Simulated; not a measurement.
# Cl4Ni4Sb4, r2SCAN: a self-consistent calculation at fixed positions

Program: an electronic-structure code (development build), plane waves with its own PAW datasets. The cell is a known structure type with other elements put in, at an estimated volume. It was generated, and needn't be a real material.

## Input

Lengths are in Å, energies in eV and positions fractional. Keys for the starting density, mixing and convergence are left out.

```yaml
crystal:
  lattice:
    - [7.387348, 0.0, 0.0]
    - [0.0, 4.645901, 0.0]
    - [0.0, 0.0, 7.921849]
  atoms:
    - { symbol: Cl, position: [0.00194, 0.25, 0.68763] }
    - { symbol: Cl, position: [0.49806, 0.75, 0.18763] }
    - { symbol: Cl, position: [0.50194, 0.25, 0.81237] }
    - { symbol: Cl, position: [0.99806, 0.75, 0.31237] }
    - { symbol: Ni, position: [0.34605, 0.25, 0.44589] }
    - { symbol: Ni, position: [0.15395, 0.75, 0.94589] }
    - { symbol: Ni, position: [0.84605, 0.25, 0.05411] }
    - { symbol: Ni, position: [0.65395, 0.75, 0.55411] }
    - { symbol: Sb, position: [0.21043, 0.25, 0.11862] }
    - { symbol: Sb, position: [0.28957, 0.75, 0.61862] }
    - { symbol: Sb, position: [0.71043, 0.25, 0.38138] }
    - { symbol: Sb, position: [0.78957, 0.75, 0.88138] }
kpoints:
  mp_grid: { grid: [3, 4, 3], shift: [0.5, 0.5, 0.0] }
magnetization:
  spin_polarized: false
scf:
  occupations: { method: fermi_dirac, width: 0.0133 }
  lower_state_search: "off"
hamiltonian:
  pseudopotentials: { kind: paw }
  xc: r2scan
basis:
  ecutwfc: 500
```

## Result

- Free energy: -53709.7833 eV per cell, -4475.8153 eV per atom (its zero depends on the PAW datasets)
- Energy extrapolated to zero smearing: -53709.7826 eV per cell
- Valence electrons: 160
- k-points at the start of the run: 8
- Spin: not polarised

Electrons near each atom are the smooth valence density's integral over a sphere (radii in Å: Cl 1.28, Ni 1.38, Sb 1.40). The spheres may overlap, only waves up to 11 Å⁻¹ are summed, and the values aren't ionic charges.

| Atom | Electrons |
|---|---|
| Cl 1 | 6.13 |
| Cl 2 | 6.13 |
| Cl 3 | 6.13 |
| Cl 4 | 6.13 |
| Ni 5 | 17.26 |
| Ni 6 | 17.26 |
| Ni 7 | 17.26 |
| Ni 8 | 17.26 |
| Sb 9 | 12.89 |
| Sb 10 | 12.89 |
| Sb 11 | 12.89 |
| Sb 12 | 12.89 |

Long-wave Fourier components of the smooth valence density, as its integral over the cell times exp(-iG·r), in electrons:

| h k l | d, Å | Re | Im |
|---|---|---|---|
| 1 0 1 | 5.403 | 35.2 | 0.00 |
| 1 0 -1 | 5.403 | 35.2 | 0.00 |
| 0 1 1 | 4.008 | -31.7 | 0.00 |
| 0 1 -1 | 4.008 | 31.7 | 0.00 |
| 0 0 2 | 3.961 | 37.2 | 0.00 |
| 2 0 0 | 3.694 | -39.1 | 0.00 |
| 1 1 1 | 3.523 | 17.0 | 0.00 |
| 1 1 -1 | 3.523 | 17.0 | 0.00 |
| 1 -1 1 | 3.523 | -17.0 | 0.00 |
| 1 -1 -1 | 3.523 | -17.0 | 0.00 |
| 1 0 2 | 3.491 | -8.02 | 0.00 |
| 1 0 -2 | 3.491 | 8.02 | 0.00 |
| 2 0 1 | 3.348 | 5.88 | 0.00 |
| 2 0 -1 | 3.348 | -5.88 | 0.00 |

This state isn't known to be the ground state.
